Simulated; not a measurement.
# Zr4C2S2, PBE: a self-consistent calculation at fixed positions

Program: an electronic-structure code (development build), plane waves with its own PAW datasets. The cell is strained, with displaced atoms. It was generated, and needn't be a real material.

## Input

Lengths are in Å, energies in eV and positions fractional. Keys for the starting density, mixing and convergence are left out.

```yaml
crystal:
  lattice:
    - [1.719165, 2.969097, 0.013264]
    - [-1.734685, 2.978058, -0.059067]
    - [0.25793, -0.094299, 12.283711]
  atoms:
    - { symbol: Zr, position: [0.347092, 0.357389, 0.094958] }
    - { symbol: Zr, position: [0.653611, 0.766814, 0.596324] }
    - { symbol: Zr, position: [0.326308, 0.40626, 0.410407] }
    - { symbol: Zr, position: [0.644344, 0.666471, 0.892639] }
    - { symbol: C, position: [0.048865, 0.914348, 0.984699] }
    - { symbol: C, position: [0.972992, 0.020502, 0.505598] }
    - { symbol: S, position: [0.750513, 0.626274, 0.246263] }
    - { symbol: S, position: [0.290712, 0.325517, 0.743416] }
kpoints:
  mp_grid: { grid: [6, 6, 2], shift: [0.0, 0.0, 0.0] }
magnetization:
  spin_polarized: false
scf:
  occupations: { method: fermi_dirac, width: 0.1237 }
  lower_state_search: "off"
hamiltonian:
  pseudopotentials: { kind: paw }
  xc: pbe
basis:
  ecutwfc: 420
```

## Result

- Free energy: -19050.5594 eV per cell, -2381.3199 eV per atom (its zero depends on the PAW datasets)
- Energy extrapolated to zero smearing: -19050.5188 eV per cell
- Valence electrons: 68
- k-points at the start of the run: 40
- Spin: not polarised

Electrons near each atom are the smooth valence density's integral over a sphere (radii in Å: Zr 1.40, C 1.06, S 1.32). The spheres may overlap, only waves up to 11 Å⁻¹ are summed, and the values aren't ionic charges.

| Atom | Electrons |
|---|---|
| Zr 1 | 10.16 |
| Zr 2 | 10.45 |
| Zr 3 | 10.26 |
| Zr 4 | 10.32 |
| C 5 | 3.90 |
| C 6 | 4.00 |
| S 7 | 5.47 |
| S 8 | 5.59 |

Long-wave Fourier components of the smooth valence density, as the integral over the cell of the density times exp(-iG·r), in electrons:

| h k l | d, Å | Re | Im |
|---|---|---|---|
| 0 0 1 | 12.274 | -0.81 | 1.62 |
| 0 0 2 | 6.137 | 10.9 | -0.09 |
| 0 0 3 | 4.091 | -2.27 | 0.51 |
| 0 0 4 | 3.069 | -7.85 | 0.48 |
| 0 1 0 | 2.991 | -9.46 | 3.57 |
| 1 0 0 | 2.979 | -8.93 | -0.78 |
| 1 1 0 | 2.973 | -8.67 | 3.75 |
| 0 1 -1 | 2.936 | 4.60 | -4.22 |
| 1 0 1 | 2.914 | -6.42 | -2.12 |
| 1 1 -1 | 2.900 | -5.81 | 0.90 |
| 1 1 1 | 2.880 | 9.04 | -4.54 |
| 0 1 1 | 2.877 | -8.53 | 3.78 |
| 1 0 -1 | 2.876 | 5.15 | 0.29 |
| 0 1 -2 | 2.737 | 4.12 | 5.03 |

This state isn't known to be the ground state.
